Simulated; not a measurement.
# FeSrBr5, a composed functional: a self-consistent calculation at fixed positions

Program: an electronic-structure code (development build), plane waves with its own PAW datasets. The cell is a known structure type with other elements put in, at an estimated volume. It was generated, and needn't be a real material.

## Input

Lengths are in Å, energies in eV and positions fractional. Keys for the starting density, mixing and convergence are left out.

```yaml
crystal:
  lattice:
    - [0.0, 0.0, 4.873348]
    - [5.088493, -4.248802, 2.436674]
    - [5.088493, 4.248802, -2.436674]
  atoms:
    - { symbol: Fe, position: [0.0, 0.0, 0.0] }
    - { symbol: Sr, position: [0.0, 0.5, 0.5] }
    - { symbol: Br, position: [0.0, 0.742, 0.742] }
    - { symbol: Br, position: [0.0, 0.258, 0.258] }
    - { symbol: Br, position: [0.5, 0.5, 0.5] }
    - { symbol: Br, position: [0.709, 0.791, 0.209] }
    - { symbol: Br, position: [0.291, 0.209, 0.791] }
kpoints:
  mp_grid: { grid: [4, 3, 3], shift: [0.0, 0.0, 0.0] }
magnetization:
  spin_polarized: false
scf:
  occupations: { method: fermi_dirac }
  lower_state_search: "off"
hamiltonian:
  pseudopotentials: { kind: paw }
  xc: { exchange: r2scan, correlation: pbe }
basis:
  ecutwfc: 500
```

## Result

- Free energy: -22001.2539 eV per cell, -3143.0363 eV per atom (its zero depends on the PAW datasets)
- Energy extrapolated to zero smearing: -22001.1570 eV per cell
- Valence electrons: 61
- k-points at the start of the run: 14
- Spin: not polarised

Electrons near each atom are the smooth valence density's integral over a sphere (radii in Å: Fe 1.40, Sr 1.40, Br 1.40). The spheres may overlap, only waves up to 11 Å⁻¹ are summed, and the values aren't ionic charges.

| Atom | Electrons |
|---|---|
| Fe 1 | 14.70 |
| Sr 2 | 8.89 |
| Br 3 | 6.18 |
| Br 4 | 6.18 |
| Br 5 | 6.33 |
| Br 6 | 6.15 |
| Br 7 | 6.15 |

Long-wave Fourier components of the smooth valence density, as its integral over the cell times exp(-iG·r), in electrons:

| h k l | d, Å | Re | Im |
|---|---|---|---|
| 0 0 1 | 6.523 | 2.92 | 0.00 |
| 0 1 0 | 6.523 | 2.92 | 0.00 |
| 0 1 1 | 5.088 | 26.0 | 0.00 |
| 1 0 -1 | 4.395 | 1.38 | 0.00 |
| 1 1 0 | 4.395 | 1.38 | 0.00 |
| 0 1 -1 | 4.249 | 25.3 | 0.00 |
| 1 0 0 | 4.228 | 21.7 | 0.00 |
| 1 1 -1 | 4.228 | 21.7 | 0.00 |
| 0 0 2 | 3.261 | 7.94 | 0.00 |
| 0 2 0 | 3.261 | 7.94 | 0.00 |
| 1 0 -2 | 3.252 | 5.36 | 0.00 |
| 1 1 1 | 3.252 | 5.36 | 0.00 |
| 1 2 0 | 3.252 | 5.36 | 0.00 |
| 1 -1 -1 | 3.252 | 5.36 | 0.00 |

This state isn't known to be the ground state.
